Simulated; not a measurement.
# DyP, PBE0: a self-consistent calculation at fixed positions

Program: an electronic-structure code (development build), plane waves with its own PAW datasets. The cell is a known structure type with other elements put in, at an estimated volume. It was generated, and needn't be a real material.

## Input

Lengths are in Å, energies in eV and positions fractional. Keys for the starting density, mixing and convergence are left out.

```yaml
crystal:
  lattice:
    - [0.0, 2.759797, 2.759797]
    - [2.759797, 0.0, 2.759797]
    - [2.759797, 2.759797, 0.0]
  atoms:
    - { symbol: Dy, position: [0.0, 0.0, 0.0] }
    - { symbol: P, position: [0.5, 0.5, 0.5] }
kpoints:
  mp_grid: { grid: [6, 6, 6], shift: [0, 0, 0] }
magnetization:
  spin_polarized: false
scf:
  occupations: { method: cold, width: 0.0776 }
hamiltonian:
  pseudopotentials: { kind: paw }
  xc: pbe0
basis:
  ecutwfc: 420
```

## Result

- Free energy: -11354.6045 eV per cell, -5677.3022 eV per atom (its zero depends on the PAW datasets)
- Energy extrapolated to zero smearing: -11354.6037 eV per cell
- Valence electrons: 25
- k-points at the start of the run: 16
- Spin: not polarised

Electrons near each atom are the smooth valence density's integral over a sphere (radii in Å: Dy 1.40, P 1.39). The spheres may overlap, only waves up to 11 Å⁻¹ are summed, and the values aren't ionic charges.

| Atom | Electrons |
|---|---|
| Dy 1 | 17.93 |
| P 2 | 4.70 |

Long-wave Fourier components of the smooth valence density, as its integral over the cell times exp(-iG·r), in electrons:

| h k l | d, Å | Re | Im |
|---|---|---|---|
| 0 0 1 | 3.187 | 11.0 | 0.00 |
| 0 1 0 | 3.187 | 11.0 | 0.00 |
| 1 0 0 | 3.187 | 11.0 | 0.00 |
| 1 1 1 | 3.187 | 11.0 | 0.00 |
| 0 1 1 | 2.760 | 13.3 | 0.00 |
| 1 0 1 | 2.760 | 13.3 | 0.00 |
| 1 1 0 | 2.760 | 13.3 | 0.00 |
| 0 1 -1 | 1.952 | 8.56 | 0.00 |
| 1 0 -1 | 1.952 | 8.56 | 0.00 |
| 1 1 2 | 1.952 | 8.56 | 0.00 |
| 1 2 1 | 1.952 | 8.56 | 0.00 |
| 1 -1 0 | 1.952 | 8.56 | 0.00 |
| 2 1 1 | 1.952 | 8.56 | 0.00 |
| 0 1 2 | 1.664 | 6.76 | 0.00 |

This state isn't known to be the ground state.
